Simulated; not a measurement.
# Cu2Al2S4, PBE: a self-consistent calculation at fixed positions

Program: an electronic-structure code (development build), plane waves with its own PAW datasets. The cell is disordered. It was generated, and needn't be a real material.

## Input

Lengths are in Å, energies in eV and positions fractional. Keys for the starting density, mixing and convergence are left out.

```yaml
crystal:
  lattice:
    - [6.313117, 0.153619, 0.305443]
    - [-0.464388, 5.615506, 0.3959]
    - [0.326536, -0.785542, 4.172095]
  atoms:
    - { symbol: Cu, position: [0.121743, 0.766166, 0.207041] }
    - { symbol: Cu, position: [0.545666, 0.352793, 0.95598] }
    - { symbol: Al, position: [0.125934, 0.45648, 0.654212] }
    - { symbol: Al, position: [0.706435, 0.891538, 0.145422] }
    - { symbol: S, position: [0.764007, 0.527454, 0.447853] }
    - { symbol: S, position: [0.030465, 0.028224, 0.766827] }
    - { symbol: S, position: [0.442411, 0.767612, 0.723377] }
    - { symbol: S, position: [0.381818, 0.117237, 0.44371] }
kpoints:
  mp_grid: { grid: [3, 3, 4], shift: [0.0, 0.5, 0.0] }
magnetization:
  spin_polarized: false
scf:
  occupations: { method: fermi_dirac }
  lower_state_search: "off"
hamiltonian:
  pseudopotentials: { kind: paw }
  xc: pbe
basis:
  ecutwfc: 420
```

## Result

- Free energy: -17932.1881 eV per cell, -2241.5235 eV per atom (its zero depends on the PAW datasets)
- Energy extrapolated to zero smearing: -17932.1458 eV per cell
- Valence electrons: 68
- k-points at the start of the run: 19
- Spin: not polarised

Electrons near each atom are the smooth valence density's integral over a sphere (radii in Å: Cu 1.40, Al 1.40, S 1.32). The spheres may overlap, only waves up to 11 Å⁻¹ are summed, and the values aren't ionic charges.

| Atom | Electrons |
|---|---|
| Cu 1 | 18.27 |
| Cu 2 | 18.12 |
| Al 3 | 1.83 |
| Al 4 | 1.77 |
| S 5 | 5.16 |
| S 6 | 5.24 |
| S 7 | 5.23 |
| S 8 | 5.28 |

Long-wave Fourier components of the smooth valence density, as the integral over the cell of the density times exp(-iG·r), in electrons:

| h k l | d, Å | Re | Im |
|---|---|---|---|
| 1 0 0 | 6.272 | -6.28 | -7.88 |
| 0 1 0 | 5.602 | -5.03 | 5.50 |
| 1 -1 0 | 4.265 | -2.30 | -30.6 |
| 0 0 1 | 4.199 | 12.6 | -6.11 |
| 1 1 0 | 4.096 | 23.3 | 12.6 |
| 1 0 1 | 3.689 | -17.4 | -12.1 |
| 0 1 -1 | 3.563 | -22.2 | -5.17 |
| 1 0 -1 | 3.319 | -0.19 | 14.2 |
| 1 -1 1 | 3.275 | -8.73 | 0.10 |
| 0 1 1 | 3.188 | 8.38 | -7.74 |
| 2 0 0 | 3.136 | 14.9 | -19.5 |
| 1 1 -1 | 2.947 | 8.07 | 16.6 |
| 1 1 1 | 2.917 | 26.1 | 9.80 |
| 0 2 0 | 2.801 | -15.1 | 13.4 |

This state isn't known to be the ground state.
